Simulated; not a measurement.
# Lu2Sr2Cu2S6, PBE: a self-consistent calculation at fixed positions

Program: an electronic-structure code (development build), plane waves with its own PAW datasets. The cell matches entry 2021612 of the Crystallography Open Database, at 1.018 times its volume per atom.

## Input

Lengths are in Å, energies in eV and positions fractional. Keys for the starting density, mixing and convergence are left out.

```yaml
crystal:
  lattice:
    - [3.93389, 0.0, 0.0]
    - [1.966945, -6.513031, 0.0]
    - [0.0, 0.0, -10.079145]
  atoms:
    - { symbol: Lu, position: [0.0, 0.0, 0.0] }
    - { symbol: Lu, position: [0.0, 0.0, 0.5] }
    - { symbol: Sr, position: [0.74784, 0.50432, 0.75] }
    - { symbol: Sr, position: [0.25216, 0.49568, 0.25] }
    - { symbol: Cu, position: [0.47066, 0.05868, 0.75] }
    - { symbol: Cu, position: [0.52934, 0.94132, 0.25] }
    - { symbol: S, position: [0.36458, 0.27084, 0.9363] }
    - { symbol: S, position: [0.63542, 0.72916, 0.4363] }
    - { symbol: S, position: [0.63542, 0.72916, 0.0637] }
    - { symbol: S, position: [0.36458, 0.27084, 0.5637] }
    - { symbol: S, position: [0.0758, 0.8484, 0.75] }
    - { symbol: S, position: [0.9242, 0.1516, 0.25] }
kpoints:
  mp_grid: { grid: [5, 3, 2], shift: [0.0, 0.0, 0.5] }
magnetization:
  spin_polarized: false
scf:
  occupations: { method: fermi_dirac }
  lower_state_search: "off"
hamiltonian:
  pseudopotentials: { kind: paw }
  xc: pbe
basis:
  ecutwfc: 420
```

## Result

- Free energy: -55236.0583 eV per cell, -4603.0049 eV per atom (its zero depends on the PAW datasets)
- Energy extrapolated to zero smearing: -55236.0582 eV per cell
- Valence electrons: 144
- k-points at the start of the run: 8
- Spin: not polarised

Electrons near each atom are the smooth valence density's integral over a sphere (radii in Å: Lu 1.40, Sr 1.40, Cu 1.40, S 1.32). The spheres may overlap, only waves up to 11 Å⁻¹ are summed, and the values aren't ionic charges.

| Atom | Electrons |
|---|---|
| Lu 1 | 22.88 |
| Lu 2 | 22.88 |
| Sr 3 | 7.98 |
| Sr 4 | 7.98 |
| Cu 5 | 18.73 |
| Cu 6 | 18.73 |
| S 7 | 5.41 |
| S 8 | 5.41 |
| S 9 | 5.41 |
| S 10 | 5.41 |
| S 11 | 5.49 |
| S 12 | 5.49 |

Long-wave Fourier components of the smooth valence density, as its integral over the cell times exp(-iG·r), in electrons:

| h k l | d, Å | Re | Im |
|---|---|---|---|
| 0 1 0 | 6.513 | 65.4 | 0.00 |
| 0 1 1 | 5.470 | 11.7 | 0.00 |
| 0 1 -1 | 5.470 | -11.7 | 0.00 |
| 0 0 2 | 5.040 | -2.21 | 0.00 |
| 0 1 2 | 3.986 | 15.5 | 0.00 |
| 0 1 -2 | 3.986 | 15.5 | 0.00 |
| 1 0 0 | 3.766 | 3.82 | 0.00 |
| 1 1 0 | 3.766 | 3.82 | 0.00 |
| 1 0 1 | 3.528 | 1.91 | 0.00 |
| 1 0 -1 | 3.528 | -1.91 | 0.00 |
| 1 1 1 | 3.528 | -1.91 | 0.00 |
| 1 1 -1 | 3.528 | 1.91 | 0.00 |
| 0 2 0 | 3.256 | 54.5 | 0.00 |
| 0 2 1 | 3.099 | 13.9 | 0.00 |

This state isn't known to be the ground state.
